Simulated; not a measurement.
# Tl3Er3Pd3, LDA: a self-consistent calculation at fixed positions

Program: an electronic-structure code (development build), plane waves with its own PAW datasets. The cell is strained, with displaced atoms. It was generated, and needn't be a real material.

## Input

Lengths are in Å, energies in eV and positions fractional. Keys for the starting density, mixing and convergence are left out.

```yaml
crystal:
  lattice:
    - [7.73367, -0.001389, -0.002549]
    - [-3.868038, 6.496138, -0.029172]
    - [-0.001222, -0.016855, 3.68542]
  atoms:
    - { symbol: Tl, position: [0.248626, 0.034791, 0.925709] }
    - { symbol: Tl, position: [0.756818, 0.725675, 0.957629] }
    - { symbol: Tl, position: [0.998977, 0.246353, 0.021011] }
    - { symbol: Er, position: [0.617337, 0.03271, 0.527717] }
    - { symbol: Er, position: [0.411273, 0.434172, 0.501591] }
    - { symbol: Er, position: [0.992655, 0.597936, 0.483322] }
    - { symbol: Pd, position: [0.307594, 0.671528, 0.982662] }
    - { symbol: Pd, position: [0.656155, 0.319871, 0.00717] }
    - { symbol: Pd, position: [0.961631, 0.999051, 0.492497] }
kpoints:
  mp_grid: { grid: [3, 3, 5], shift: [0.0, 0.0, 0.5] }
magnetization:
  spin_polarized: false
scf:
  occupations: { method: gaussian, width: 0.1968 }
  lower_state_search: "off"
hamiltonian:
  pseudopotentials: { kind: paw }
  xc: lda
basis:
  ecutwfc: 420
```

## Result

- Free energy: -89563.7729 eV per cell, -9951.5303 eV per atom (its zero depends on the PAW datasets)
- Energy extrapolated to zero smearing: -89563.1758 eV per cell
- Valence electrons: 159
- k-points at the start of the run: 23
- Spin: not polarised

Electrons near each atom are the smooth valence density's integral over a sphere (radii in Å: Tl 1.40, Er 1.40, Pd 1.40). The spheres may overlap, only waves up to 11 Å⁻¹ are summed, and the values aren't ionic charges.

| Atom | Electrons |
|---|---|
| Tl 1 | 11.50 |
| Tl 2 | 11.61 |
| Tl 3 | 11.65 |
| Er 4 | 20.14 |
| Er 5 | 20.09 |
| Er 6 | 20.11 |
| Pd 7 | 17.33 |
| Pd 8 | 17.46 |
| Pd 9 | 17.73 |

Long-wave Fourier components of the smooth valence density, as its integral over the cell times exp(-iG·r), in electrons:

| h k l | d, Å | Re | Im |
|---|---|---|---|
| 1 -1 0 | 6.646 | -2.68 | 0.97 |
| 1 0 0 | 6.644 | 1.10 | 6.02 |
| 0 1 0 | 6.495 | -3.80 | -3.41 |
| 2 -1 0 | 3.867 | 12.0 | -10.8 |
| 1 -2 0 | 3.779 | 5.38 | 14.8 |
| 1 1 0 | 3.778 | 15.8 | 25.3 |
| 0 0 1 | 3.685 | -11.5 | 6.42 |
| 2 -2 0 | 3.323 | 22.3 | 4.21 |
| 2 0 0 | 3.322 | 13.0 | 3.09 |
| 0 2 0 | 3.248 | 19.3 | -15.8 |
| 1 0 -1 | 3.230 | -8.19 | -1.07 |
| 1 -1 1 | 3.229 | -6.99 | -4.51 |
| 0 1 -1 | 3.218 | -3.85 | -7.41 |
| 1 -1 -1 | 3.217 | -8.87 | -5.78 |

This state isn't known to be the ground state.
